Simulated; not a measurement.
# ScSe, PBE: a self-consistent calculation at fixed positions

Program: an electronic-structure code (development build), plane waves with its own PAW datasets. The cell is a known structure type with other elements put in, at an estimated volume. It was generated, and needn't be a real material.

## Input

Lengths are in Å, energies in eV and positions fractional. Keys for the starting density, mixing and convergence are left out.

```yaml
crystal:
  lattice:
    - [0.0, 2.81108, 2.81108]
    - [2.81108, 0.0, 2.81108]
    - [2.81108, 2.81108, 0.0]
  atoms:
    - { symbol: Sc, position: [0.0, 0.0, 0.0] }
    - { symbol: Se, position: [0.25, 0.25, 0.25] }
kpoints:
  mp_grid: { grid: [6, 6, 6], shift: [0.0, 0.0, 0.0] }
magnetization:
  spin_polarized: false
scf:
  occupations: { method: fermi_dirac, width: 0.0845 }
  lower_state_search: "off"
hamiltonian:
  pseudopotentials: { kind: paw }
  xc: pbe
basis:
  ecutwfc: 420
```

## Result

- Free energy: -7606.9151 eV per cell, -3803.4575 eV per atom (its zero depends on the PAW datasets)
- Energy extrapolated to zero smearing: -7606.9035 eV per cell
- Valence electrons: 27
- k-points at the start of the run: 16
- Spin: not polarised

Electrons near each atom are the smooth valence density's integral over a sphere (radii in Å: Sc 1.40, Se 1.40). The spheres may overlap, only waves up to 11 Å⁻¹ are summed, and the values aren't ionic charges.

| Atom | Electrons |
|---|---|
| Sc 1 | 9.96 |
| Se 2 | 15.44 |

Long-wave Fourier components of the smooth valence density, as the integral over the cell of the density times exp(-iG·r), in electrons:

| h k l | d, Å | Re | Im |
|---|---|---|---|
| 0 0 1 | 3.246 | 6.76 | -11.5 |
| 0 1 0 | 3.246 | 6.76 | -11.5 |
| 1 0 0 | 3.246 | 6.76 | -11.5 |
| 1 1 1 | 3.246 | 6.76 | 11.5 |
| 0 1 1 | 2.811 | -4.49 | 0.00 |
| 1 0 1 | 2.811 | -4.49 | 0.00 |
| 1 1 0 | 2.811 | -4.49 | 0.00 |
| 0 1 -1 | 1.988 | 11.8 | 0.00 |
| 1 0 -1 | 1.988 | 11.8 | 0.00 |
| 1 1 2 | 1.988 | 11.8 | 0.00 |
| 1 -1 0 | 1.988 | 11.8 | 0.00 |
| 1 2 1 | 1.988 | 11.8 | 0.00 |
| 2 1 1 | 1.988 | 11.8 | 0.00 |
| 1 1 -1 | 1.695 | 3.11 | -6.45 |

This state isn't known to be the ground state.
